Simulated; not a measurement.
# Ru2LaSi2, a composed functional: a self-consistent calculation at fixed positions

Program: an electronic-structure code (development build), plane waves with its own PAW datasets. The cell is a known structure type with other elements put in, at an estimated volume. It was generated, and needn't be a real material.

## Input

Lengths are in Å, energies in eV and positions fractional. Keys for the starting density, mixing and convergence are left out.

```yaml
crystal:
  lattice:
    - [0.0, 4.248914, 0.0]
    - [4.248914, 0.0, 0.0]
    - [2.124457, 2.124457, -4.893305]
  atoms:
    - { symbol: Ru, position: [0.75, 0.25, 0.5] }
    - { symbol: Ru, position: [0.25, 0.75, 0.5] }
    - { symbol: La, position: [0.0, 0.0, 0.0] }
    - { symbol: Si, position: [0.371, 0.371, 0.258] }
    - { symbol: Si, position: [0.629, 0.629, 0.742] }
kpoints:
  mp_grid: { grid: [3, 3, 3], shift: [0, 0, 0] }
magnetization:
  spin_polarized: false
scf:
  occupations: { method: fermi_dirac }
hamiltonian:
  pseudopotentials: { kind: paw }
  xc:
    exchange: pbe
    correlation: pbe
    exx: { coeff: 0.488, omega: 0.187 }
basis:
  ecutwfc: 420
```

## Result

The hybrid ran on the mesh above. Its free energy and density were then corrected to a 5×5×4 mesh, by adding the change that a PBE run showed between the two meshes.

- Free energy: -19301.9188 eV per cell, -3860.3838 eV per atom (its zero depends on the PAW datasets)
- Valence electrons: 51
- k-points at the start of the run: 6
- Spin: not polarised

Electrons near each atom are the smooth valence density's integral over a sphere (radii in Å: Ru 1.40, La 1.40, Si 1.40). The spheres may overlap, only waves up to 11 Å⁻¹ are summed, and the values aren't ionic charges.

| Atom | Electrons |
|---|---|
| Ru 1 | 15.42 |
| Ru 2 | 15.42 |
| La 3 | 8.14 |
| Si 4 | 3.79 |
| Si 5 | 3.79 |

Long-wave Fourier components of the smooth valence density, as its integral over the cell times exp(-iG·r), in electrons:

| h k l | d, Å | Re | Im |
|---|---|---|---|
| 0 0 1 | 4.893 | -19.5 | 0.00 |
| 0 1 0 | 3.897 | 3.17 | 0.00 |
| 0 1 1 | 3.897 | 3.17 | 0.00 |
| 1 0 0 | 3.897 | 3.17 | 0.00 |
| 1 0 1 | 3.897 | 3.17 | 0.00 |
| 1 1 1 | 3.004 | -13.3 | 0.00 |
| 1 -1 0 | 3.004 | -13.4 | 0.00 |
| 0 1 2 | 2.587 | 3.89 | 0.00 |
| 0 1 -1 | 2.587 | 3.90 | 0.00 |
| 1 0 2 | 2.587 | 3.89 | 0.00 |
| 1 0 -1 | 2.587 | 3.90 | 0.00 |
| 1 1 0 | 2.560 | 19.2 | 0.00 |
| 1 1 2 | 2.560 | 19.2 | 0.00 |
| 1 -1 1 | 2.560 | 19.2 | 0.00 |

This state isn't known to be the ground state.
